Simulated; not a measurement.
# Mo2Zn2Sn2, a composed functional +U: a self-consistent calculation at fixed positions

Program: an electronic-structure code (development build), plane waves with its own PAW datasets. The cell is a known structure type with other elements put in, then strained and with its atoms displaced. It was generated, and needn't be a real material.

## Input

Lengths are in Å, energies in eV and positions fractional. Keys for the starting density, mixing and convergence are left out.

```yaml
crystal:
  lattice:
    - [2.187952, 3.785753, -0.006379]
    - [-2.184281, 3.783633, 0.003448]
    - [-0.015803, -0.002722, 7.033853]
  atoms:
    - { symbol: Mo, position: [0.043501, 0.978259, 0.247085] }
    - { symbol: Mo, position: [0.966857, 0.079668, 0.769558] }
    - { symbol: Zn, position: [0.390502, 0.262757, 0.038805] }
    - { symbol: Zn, position: [0.681373, 0.649743, 0.535719] }
    - { symbol: Sn, position: [0.394732, 0.304001, 0.498831] }
    - { symbol: Sn, position: [0.60946, 0.729422, 0.977612] }
kpoints:
  mp_grid: { grid: [5, 5, 3], shift: [0.0, 0.0, 0.5] }
magnetization:
  spin_polarized: false
scf:
  occupations: { method: fermi_dirac, width: 0.1093 }
  lower_state_search: "off"
hamiltonian:
  pseudopotentials: { kind: paw }
  xc: { exchange: r2scan, correlation: pbe }
  hubbard:
    projectors: all-electron-ortho-atomic
    sites: [{ species: Mo, l: d, u_eff: 2.25 }]
basis:
  ecutwfc: 500
```

## Result

- Free energy: -28649.6857 eV per cell, -4774.9476 eV per atom (its zero depends on the PAW datasets)
- Energy extrapolated to zero smearing: -28649.6183 eV per cell
- Valence electrons: 80
- k-points at the start of the run: 38
- Spin: not polarised

Electrons near each atom are the smooth valence density's integral over a sphere (radii in Å: Mo 1.40, Zn 1.40, Sn 1.40). The spheres may overlap, only waves up to 11 Å⁻¹ are summed, and the values aren't ionic charges.

| Atom | Electrons |
|---|---|
| Mo 1 | 12.35 |
| Mo 2 | 12.45 |
| Zn 3 | 11.80 |
| Zn 4 | 11.50 |
| Sn 5 | 12.45 |
| Sn 6 | 12.68 |

Eigenvalues of the Hubbard occupation matrices (for one spin):

- Mo 1 4d: 0.29 0.39 0.55 0.76 0.85
- Mo 2 4d: 0.37 0.39 0.54 0.74 0.83

Long-wave Fourier components of the smooth valence density, as its integral over the cell times exp(-iG·r), in electrons:

| h k l | d, Å | Re | Im |
|---|---|---|---|
| 0 0 1 | 7.034 | 1.60 | 1.36 |
| 1 0 0 | 3.788 | -8.08 | 2.21 |
| 1 1 0 | 3.785 | 0.21 | -3.58 |
| 0 1 0 | 3.784 | 6.85 | -4.59 |
| 0 0 2 | 3.517 | 16.8 | -3.68 |
| 1 0 -1 | 3.341 | 6.54 | -2.20 |
| 0 1 1 | 3.337 | 7.73 | -1.22 |
| 1 1 -1 | 3.334 | -7.35 | -0.84 |
| 1 1 1 | 3.332 | 4.57 | -2.24 |
| 1 0 1 | 3.329 | -9.81 | -2.20 |
| 0 1 -1 | 3.328 | 7.08 | 3.14 |
| 1 0 -2 | 2.583 | -30.5 | -1.54 |
| 0 1 2 | 2.581 | -21.6 | 4.09 |
| 1 1 -2 | 2.577 | -27.5 | -0.72 |

This state isn't known to be the ground state.
